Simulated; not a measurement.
# Tl2Ba3Cl2Br5, a composed functional: a self-consistent calculation at fixed positions

Program: an electronic-structure code (development build), plane waves with its own PAW datasets. The cell is a known structure type with other elements put in, then strained and with its atoms displaced. It was generated, and needn't be a real material.

## Input

Lengths are in Å, energies in eV and positions fractional. Keys for the starting density, mixing and convergence are left out.

```yaml
crystal:
  lattice:
    - [0.010466, 4.798238, -0.028599]
    - [4.828503, 0.010466, 0.022477]
    - [2.353947, 2.48774, -13.937744]
  atoms:
    - { symbol: Tl, position: [0.585894, 0.581695, 0.834471] }
    - { symbol: Tl, position: [0.424087, 0.428215, 0.161187] }
    - { symbol: Ba, position: [0.004564, 0.000252, 0.00133] }
    - { symbol: Ba, position: [0.155357, 0.165117, 0.66733] }
    - { symbol: Ba, position: [0.837669, 0.83745, 0.330984] }
    - { symbol: Cl, position: [0.71654, 0.704849, 0.576968] }
    - { symbol: Cl, position: [0.295879, 0.288641, 0.417575] }
    - { symbol: Br, position: [0.500088, 0.490198, 0.998021] }
    - { symbol: Br, position: [0.595332, 0.090727, 0.821389] }
    - { symbol: Br, position: [0.090863, 0.584203, 0.815335] }
    - { symbol: Br, position: [0.411001, 0.907572, 0.182507] }
    - { symbol: Br, position: [0.907145, 0.412725, 0.179731] }
kpoints:
  mp_grid: { grid: [4, 4, 2], shift: [0.0, 0.0, 0.0] }
magnetization:
  spin_polarized: false
scf:
  occupations: { method: fermi_dirac, width: 0.016 }
  lower_state_search: "off"
hamiltonian:
  pseudopotentials: { kind: paw }
  xc: { exchange: r2scan, correlation: pbe }
basis:
  ecutwfc: 500
```

## Result

- Free energy: -56939.1149 eV per cell, -4744.9262 eV per atom (its zero depends on the PAW datasets)
- Energy extrapolated to zero smearing: -56939.1117 eV per cell
- Valence electrons: 105
- k-points at the start of the run: 20
- Spin: not polarised

Electrons near each atom are the smooth valence density's integral over a sphere (radii in Å: Tl 1.40, Ba 1.40, Cl 1.28, Br 1.40). The spheres may overlap, only waves up to 11 Å⁻¹ are summed, and the values aren't ionic charges.

| Atom | Electrons |
|---|---|
| Tl 1 | 12.14 |
| Tl 2 | 12.14 |
| Ba 3 | 7.44 |
| Ba 4 | 7.35 |
| Ba 5 | 7.35 |
| Cl 6 | 6.21 |
| Cl 7 | 6.21 |
| Br 8 | 6.75 |
| Br 9 | 6.55 |
| Br 10 | 6.56 |
| Br 11 | 6.55 |
| Br 12 | 6.56 |

Long-wave Fourier components of the smooth valence density, as its integral over the cell times exp(-iG·r), in electrons:

| h k l | d, Å | Re | Im |
|---|---|---|---|
| 0 0 1 | 13.934 | 19.1 | -0.06 |
| 0 0 2 | 6.967 | -13.5 | -0.18 |
| 0 1 0 | 4.765 | -12.9 | 0.09 |
| 0 1 1 | 4.750 | -11.8 | -0.54 |
| 1 0 1 | 4.738 | -12.9 | 0.66 |
| 1 0 0 | 4.719 | -12.0 | 0.82 |
| 0 0 3 | 4.644 | -16.0 | -0.71 |
| 0 1 -1 | 4.301 | -4.22 | 0.01 |
| 1 0 2 | 4.284 | -3.62 | -0.86 |
| 0 1 2 | 4.268 | -2.51 | -0.06 |
| 1 0 -1 | 4.242 | -3.62 | -0.60 |
| 0 1 -2 | 3.666 | 10.0 | -1.23 |
| 1 0 3 | 3.658 | 10.8 | -0.99 |
| 0 1 3 | 3.632 | 11.0 | -0.28 |

This state isn't known to be the ground state.
